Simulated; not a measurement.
# Ru2GaV, PBEsol: a self-consistent calculation at fixed positions

Program: an electronic-structure code (development build), plane waves with its own PAW datasets. The cell is a known structure type with other elements put in, then strained and with its atoms displaced. It was generated, and needn't be a real material.

## Input

Lengths are in Å, energies in eV and positions fractional. Keys for the starting density, mixing and convergence are left out.

```yaml
crystal:
  lattice:
    - [0.000541, 3.01508, 3.015723]
    - [3.011998, 0.001997, 3.014267]
    - [3.014466, 3.016092, -0.000471]
  atoms:
    - { symbol: Ru, position: [0.326271, 0.212284, 0.173879] }
    - { symbol: Ru, position: [0.71093, 0.761658, 0.674843] }
    - { symbol: Ga, position: [0.996329, 0.031076, 0.967669] }
    - { symbol: V, position: [0.494486, 0.519076, 0.417009] }
kpoints:
  mp_grid: { grid: [5, 5, 5], shift: [0.0, 0.0, 0.0] }
magnetization:
  spin_polarized: false
scf:
  occupations: { method: gaussian, width: 0.2278 }
  lower_state_search: "off"
hamiltonian:
  pseudopotentials: { kind: paw }
  xc: pbesol
basis:
  ecutwfc: 420
```

## Result

- Free energy: -18262.1688 eV per cell, -4565.5422 eV per atom (its zero depends on the PAW datasets)
- Energy extrapolated to zero smearing: -18262.1374 eV per cell
- Valence electrons: 58
- k-points at the start of the run: 63
- Spin: not polarised

Electrons near each atom are the smooth valence density's integral over a sphere (radii in Å: Ru 1.40, Ga 1.40, V 1.40). The spheres may overlap, only waves up to 11 Å⁻¹ are summed, and the values aren't ionic charges.

| Atom | Electrons |
|---|---|
| Ru 1 | 15.45 |
| Ru 2 | 15.42 |
| Ga 3 | 12.72 |
| V 4 | 12.54 |

Long-wave Fourier components of the smooth valence density, as the integral over the cell of the density times exp(-iG·r), in electrons:

| h k l | d, Å | Re | Im |
|---|---|---|---|
| 0 0 1 | 3.482 | 1.71 | -2.57 |
| 1 1 1 | 3.481 | 5.51 | -1.67 |
| 1 0 0 | 3.481 | -7.12 | 0.82 |
| 0 1 0 | 3.478 | 3.89 | -0.52 |
| 1 1 0 | 3.015 | -1.70 | -1.61 |
| 1 0 1 | 3.015 | -1.05 | 0.10 |
| 0 1 1 | 3.013 | 0.55 | -6.85 |
| 2 1 1 | 2.132 | 22.8 | 6.56 |
| 1 1 2 | 2.132 | 18.1 | 16.5 |
| 1 0 -1 | 2.132 | 22.4 | -10.8 |
| 0 1 -1 | 2.131 | 23.2 | -11.2 |
| 1 2 1 | 2.131 | 23.9 | 6.99 |
| 1 -1 0 | 2.130 | 23.9 | 0.33 |
| 1 1 -1 | 1.818 | 0.09 | 1.48 |

This state isn't known to be the ground state.
